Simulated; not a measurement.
# CoN2C2S2, r2SCAN: a self-consistent calculation at fixed positions

Program: an electronic-structure code (development build), plane waves with its own PAW datasets. The cell is strained, with displaced atoms. It was generated, and needn't be a real material.

## Input

Lengths are in Å, energies in eV and positions fractional. Keys for the starting density, mixing and convergence are left out.

```yaml
crystal:
  lattice:
    - [0.003171, 3.669174, -0.00426]
    - [5.246965, -1.830051, 0.003204]
    - [1.717716, 0.008251, -5.836641]
  atoms:
    - { symbol: Co, position: [0.016657, 0.999081, 0.021166] }
    - { symbol: "N", position: [0.858138, 0.737835, 0.812369] }
    - { symbol: "N", position: [0.121254, 0.285168, 0.179748] }
    - { symbol: C, position: [0.763175, 0.522777, 0.775417] }
    - { symbol: C, position: [0.27393, 0.485053, 0.222982] }
    - { symbol: S, position: [0.624825, 0.246866, 0.736479] }
    - { symbol: S, position: [0.347622, 0.741129, 0.26005] }
kpoints:
  mp_grid: { grid: [5, 4, 3], shift: [0.0, 0.0, 0.0] }
magnetization:
  spin_polarized: false
scf:
  occupations: { method: fermi_dirac }
  lower_state_search: "off"
hamiltonian:
  pseudopotentials: { kind: paw }
  xc: r2scan
basis:
  ecutwfc: 500
```

## Result

- Free energy: -8212.5187 eV per cell, -1173.2170 eV per atom (its zero depends on the PAW datasets)
- Energy extrapolated to zero smearing: -8212.4391 eV per cell
- Valence electrons: 47
- k-points at the start of the run: 31
- Spin: not polarised

Electrons near each atom are the smooth valence density's integral over a sphere (radii in Å: Co 1.39, N 1.02, C 1.06, S 1.32). The spheres may overlap, only waves up to 11 Å⁻¹ are summed, and the values aren't ionic charges.

| Atom | Electrons |
|---|---|
| Co 1 | 16.46 |
| N 2 | 5.22 |
| N 3 | 5.35 |
| C 4 | 4.89 |
| C 5 | 5.25 |
| S 6 | 5.86 |
| S 7 | 6.14 |

Long-wave Fourier components of the smooth valence density, as its integral over the cell times exp(-iG·r), in electrons:

| h k l | d, Å | Re | Im |
|---|---|---|---|
| 0 0 1 | 5.837 | 19.3 | -1.96 |
| 0 1 0 | 5.035 | 7.24 | 0.34 |
| 0 1 1 | 4.490 | 12.8 | -1.03 |
| 1 0 0 | 3.449 | 14.1 | -1.44 |
| 1 -1 0 | 3.446 | 13.9 | -1.06 |
| 0 1 -1 | 3.371 | 12.8 | 1.05 |
| 1 0 1 | 3.107 | 1.18 | -3.15 |
| 1 -1 -1 | 3.099 | 1.89 | 0.18 |
| 0 0 2 | 2.918 | -1.38 | -3.64 |
| 0 1 2 | 2.906 | 11.1 | -3.19 |
| 1 -1 1 | 2.852 | 25.5 | -2.11 |
| 1 0 -1 | 2.848 | 26.1 | 0.35 |
| 0 2 1 | 2.593 | 12.4 | -1.42 |
| 0 2 0 | 2.518 | 5.69 | 0.47 |

This state isn't known to be the ground state.
